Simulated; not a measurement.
# Ge2O10Li4Si8N8, LDA: a self-consistent calculation at fixed positions

Program: an electronic-structure code (development build), plane waves with its own PAW datasets. The cell is a stack of two films. It was generated, and needn't be a real material.

## Input

Lengths are in Å, energies in eV and positions fractional. Keys for the starting density, mixing and convergence are left out.

```yaml
crystal:
  lattice:
    - [5.261193, -0.038331, 0.014344]
    - [-0.037152, 5.09301, 0.03916]
    - [0.0415, 0.11689, 14.884749]
  atoms:
    - { symbol: Ge, position: [0.654726, 0.872063, 0.161573] }
    - { symbol: Ge, position: [0.813163, 0.371637, 0.044838] }
    - { symbol: O, position: [0.659028, 0.500813, 0.14364] }
    - { symbol: O, position: [0.802943, 0.004445, 0.063635] }
    - { symbol: Li, position: [0.815876, 0.357173, 0.269648] }
    - { symbol: Li, position: [0.139393, 0.846191, 0.243606] }
    - { symbol: Li, position: [0.30701, 0.356593, 0.150533] }
    - { symbol: Li, position: [0.170146, 0.872112, 0.047538] }
    - { symbol: O, position: [0.78627, 0.952394, 0.254109] }
    - { symbol: O, position: [0.19164, 0.475508, 0.264492] }
    - { symbol: O, position: [0.35058, 0.96004, 0.160297] }
    - { symbol: O, position: [0.143459, 0.462092, 0.052423] }
    - { symbol: Si, position: [0.808833, 0.886236, 0.502168] }
    - { symbol: Si, position: [0.798542, 0.321745, 0.80645] }
    - { symbol: Si, position: [0.269686, 0.212023, 0.499499] }
    - { symbol: Si, position: [0.292853, 0.655586, 0.806249] }
    - { symbol: Si, position: [0.787601, 0.378076, 0.398175] }
    - { symbol: Si, position: [0.792497, 0.850902, 0.704727] }
    - { symbol: Si, position: [0.287638, 0.746565, 0.600546] }
    - { symbol: Si, position: [0.306178, 0.165708, 0.913834] }
    - { symbol: "N", position: [0.427448, 0.946558, 0.529066] }
    - { symbol: "N", position: [0.440319, 0.370155, 0.846541] }
    - { symbol: "N", position: [0.906054, 0.171841, 0.482111] }
    - { symbol: "N", position: [0.963779, 0.59295, 0.770636] }
    - { symbol: "N", position: [0.438469, 0.300896, 0.401972] }
    - { symbol: "N", position: [0.449205, 0.728202, 0.706361] }
    - { symbol: "N", position: [0.928211, 0.767419, 0.602201] }
    - { symbol: "N", position: [0.947342, 0.244793, 0.912945] }
    - { symbol: O, position: [0.82649, 0.644175, 0.441214] }
    - { symbol: O, position: [0.847338, 0.110709, 0.745049] }
    - { symbol: O, position: [0.321928, 0.448025, 0.567035] }
    - { symbol: O, position: [0.329269, 0.864809, 0.870875] }
kpoints:
  mp_grid: { grid: [4, 4, 2], shift: [0.0, 0.0, 0.0] }
magnetization:
  spin_polarized: false
scf:
  occupations: { method: fermi_dirac }
  lower_state_search: "off"
hamiltonian:
  pseudopotentials: { kind: paw }
  xc: lda
basis:
  ecutwfc: 420
```

## Result

- Free energy: -22661.2182 eV per cell, -708.1631 eV per atom (its zero depends on the PAW datasets)
- Energy extrapolated to zero smearing: -22661.0543 eV per cell
- Valence electrons: 172
- k-points at the start of the run: 20
- Spin: not polarised

Electrons near each atom are the smooth valence density's integral over a sphere (radii in Å: Ge 1.40, O 0.95, Li 1.40, Si 1.40, N 1.02). The spheres may overlap, only waves up to 11 Å⁻¹ are summed, and the values aren't ionic charges.

| Atom | Electrons |
|---|---|
| Ge 1 | 15.56 |
| Ge 2 | 13.86 |
| O 3 | 5.69 |
| O 4 | 5.73 |
| Li 5 | 3.34 |
| Li 6 | 3.89 |
| Li 7 | 4.04 |
| Li 8 | 3.13 |
| O 9 | 5.81 |
| O 10 | 5.37 |
| O 11 | 5.81 |
| O 12 | 5.64 |
| Si 13 | 6.44 |
| Si 14 | 6.39 |
| Si 15 | 5.91 |
| Si 16 | 6.62 |
| Si 17 | 5.54 |
| Si 18 | 6.04 |
| Si 19 | 5.90 |
| Si 20 | 5.10 |
| N 21 | 5.28 |
| N 22 | 5.24 |
| N 23 | 5.29 |
| N 24 | 5.18 |
| N 25 | 4.80 |
| N 26 | 5.15 |
| N 27 | 5.19 |
| N 28 | 4.86 |
| O 29 | 6.07 |
| O 30 | 6.19 |
| O 31 | 5.96 |
| O 32 | 6.04 |

Long-wave Fourier components of the smooth valence density, as its integral over the cell times exp(-iG·r), in electrons:

| h k l | d, Å | Re | Im |
|---|---|---|---|
| 0 0 1 | 14.883 | 14.6 | -10.5 |
| 0 0 2 | 7.442 | 2.58 | -22.3 |
| 1 0 0 | 5.261 | 3.83 | 17.5 |
| 0 1 0 | 5.092 | -1.96 | 0.33 |
| 1 0 1 | 4.969 | 16.1 | 11.6 |
| 0 0 3 | 4.961 | -29.0 | -13.3 |
| 1 0 -1 | 4.951 | -10.9 | 3.62 |
| 0 1 1 | 4.841 | -3.11 | -12.1 |
| 0 1 -1 | 4.795 | 1.25 | -6.07 |
| 1 0 2 | 4.307 | 18.0 | 4.69 |
| 1 0 -2 | 4.284 | -3.34 | -4.95 |
| 0 1 2 | 4.233 | 11.1 | -24.6 |
| 0 1 -2 | 4.172 | -24.1 | -10.4 |
| 0 0 4 | 3.721 | 4.95 | -7.33 |

This state isn't known to be the ground state.
